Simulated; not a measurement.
# CH2Cl, a composed functional: a self-consistent calculation at fixed positions

Program: an electronic-structure code (development build), plane waves with its own PAW datasets. The system is an isolated atom, molecule or cluster in a periodic box.

## Input

Lengths are in Å, energies in eV and positions fractional. Keys for the starting density, mixing and convergence are left out.

```yaml
crystal:
  lattice:
    - [11.215849, 0.0, 0.0]
    - [0.0, 10.029591, 0.0]
    - [0.0, 0.0, 11.349512]
  atoms:
    - { symbol: C, position: [0.508496487, 0.523846805, 0.545750176], spin: 1.0 }
    - { symbol: H, position: [0.577304201, 0.476461013, 0.600295547] }
    - { symbol: H, position: [0.422695799, 0.467559191, 0.542192768] }
    - { symbol: Cl, position: [0.564004082, 0.532440809, 0.399704453] }
kpoints:
  mp_grid: { grid: [1, 1, 1], shift: [0, 0, 0] }
magnetization:
  spin_polarized: true
scf:
  occupations: { method: gaussian, width: 0.0709 }
hamiltonian:
  pseudopotentials: { kind: paw }
  xc:
    exchange: hjs_pbesol
    correlation: pbesol
    exx: { coeff: 0.17, omega: 0.231 }
basis:
  ecutwfc: 420
```

## Result

- Free energy: -1342.5930 eV per cell, -335.6482 eV per atom (its zero depends on the PAW datasets)
- Valence electrons: 13
- k-points at the start of the run: 1
- Spin: collinear
- Total spin moment of the cell: about 1.0 μB

Electrons near each atom are the smooth valence density's integral over a sphere (radii in Å: C 1.06, H 0.66, Cl 1.28). The spheres may overlap, only waves up to 11 Å⁻¹ are summed, and the values aren't ionic charges. The spin moments are the program's own, from other spheres that don't overlap.

| Atom | Electrons | Spin moment, μB |
|---|---|---|
| C 1 | 4.05 | 0.17 |
| H 2 | 0.85 | 0.00 |
| H 3 | 0.83 | 0.00 |
| Cl 4 | 6.32 | 0.06 |

Long-wave Fourier components of the smooth valence density, as its integral over the cell times exp(-iG·r), in electrons:

| h k l | d, Å | Re | Im |
|---|---|---|---|
| 0 0 1 | 11.350 | -10.8 | -2.11 |
| 1 0 0 | 11.216 | -11.7 | 2.83 |
| 0 1 0 | 10.030 | -12.0 | 1.64 |
| 1 0 1 | 7.978 | 11.0 | -0.41 |
| 1 0 -1 | 7.978 | 8.40 | -3.91 |
| 0 1 1 | 7.516 | 10.7 | 0.56 |
| 0 1 -1 | 7.516 | 9.29 | -3.20 |
| 1 1 0 | 7.476 | 10.3 | -4.08 |
| 1 -1 0 | 7.476 | 11.3 | -1.12 |
| 1 1 1 | 6.243 | -10.3 | 1.90 |
| 1 1 -1 | 6.243 | -6.79 | 4.46 |
| 1 -1 1 | 6.243 | -9.99 | -1.04 |
| 1 -1 -1 | 6.243 | -8.85 | 2.63 |
| 0 0 2 | 5.675 | 5.60 | 2.47 |

This state isn't known to be the ground state.
